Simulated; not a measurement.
# AgSe2Cr, PBE: a self-consistent calculation at fixed positions

Program: an electronic-structure code (development build), plane waves with its own PAW datasets. The cell is a known structure type with other elements put in, then strained and with its atoms displaced. It was generated, and needn't be a real material.

## Input

Lengths are in Å, energies in eV and positions fractional. Keys for the starting density, mixing and convergence are left out.

```yaml
crystal:
  lattice:
    - [1.84665, 3.140189, -0.017714]
    - [-1.793857, 3.109708, 0.001885]
    - [-0.056042, -2.101225, 7.134343]
  atoms:
    - { symbol: Ag, position: [0.053042, 0.046968, 0.048303] }
    - { symbol: Se, position: [0.052995, 0.140936, 0.41627] }
    - { symbol: Se, position: [0.274813, 0.320977, 0.77311] }
    - { symbol: Cr, position: [0.815863, 0.936272, 0.565591] }
kpoints:
  mp_grid: { grid: [6, 6, 3], shift: [0.5, 0.5, 0.0] }
magnetization:
  spin_polarized: false
scf:
  occupations: { method: gaussian, width: 0.0244 }
  lower_state_search: "off"
hamiltonian:
  pseudopotentials: { kind: paw }
  xc: pbe
basis:
  ecutwfc: 420
```

## Result

- Free energy: -21904.9751 eV per cell, -5476.2438 eV per atom (its zero depends on the PAW datasets)
- Energy extrapolated to zero smearing: -21904.9741 eV per cell
- Valence electrons: 65
- k-points at the start of the run: 54
- Spin: not polarised

Electrons near each atom are the smooth valence density's integral over a sphere (radii in Å: Ag 1.40, Se 1.40, Cr 1.40). The spheres may overlap, only waves up to 11 Å⁻¹ are summed, and the values aren't ionic charges.

| Atom | Electrons |
|---|---|
| Ag 1 | 17.90 |
| Se 2 | 15.56 |
| Se 3 | 15.11 |
| Cr 4 | 13.96 |

Long-wave Fourier components of the smooth valence density, as its integral over the cell times exp(-iG·r), in electrons:

| h k l | d, Å | Re | Im |
|---|---|---|---|
| 0 0 1 | 7.129 | -5.71 | 7.10 |
| 0 0 2 | 3.564 | 13.1 | -1.80 |
| 1 0 0 | 3.129 | 25.0 | -10.0 |
| 1 1 -1 | 3.094 | 22.7 | 7.84 |
| 0 1 0 | 3.093 | 23.5 | -18.6 |
| 1 0 -1 | 3.048 | -5.41 | -1.46 |
| 1 1 0 | 2.995 | 5.18 | -2.03 |
| 0 1 -1 | 2.992 | -5.97 | 7.22 |
| 1 0 1 | 2.712 | 2.67 | -17.8 |
| 0 1 1 | 2.704 | -0.22 | -8.51 |
| 1 1 -2 | 2.704 | 8.51 | -5.01 |
| 1 0 -2 | 2.561 | 7.91 | 10.7 |
| 1 1 1 | 2.517 | -10.8 | -17.2 |
| 0 1 -2 | 2.514 | 11.3 | 11.6 |

This state isn't known to be the ground state.
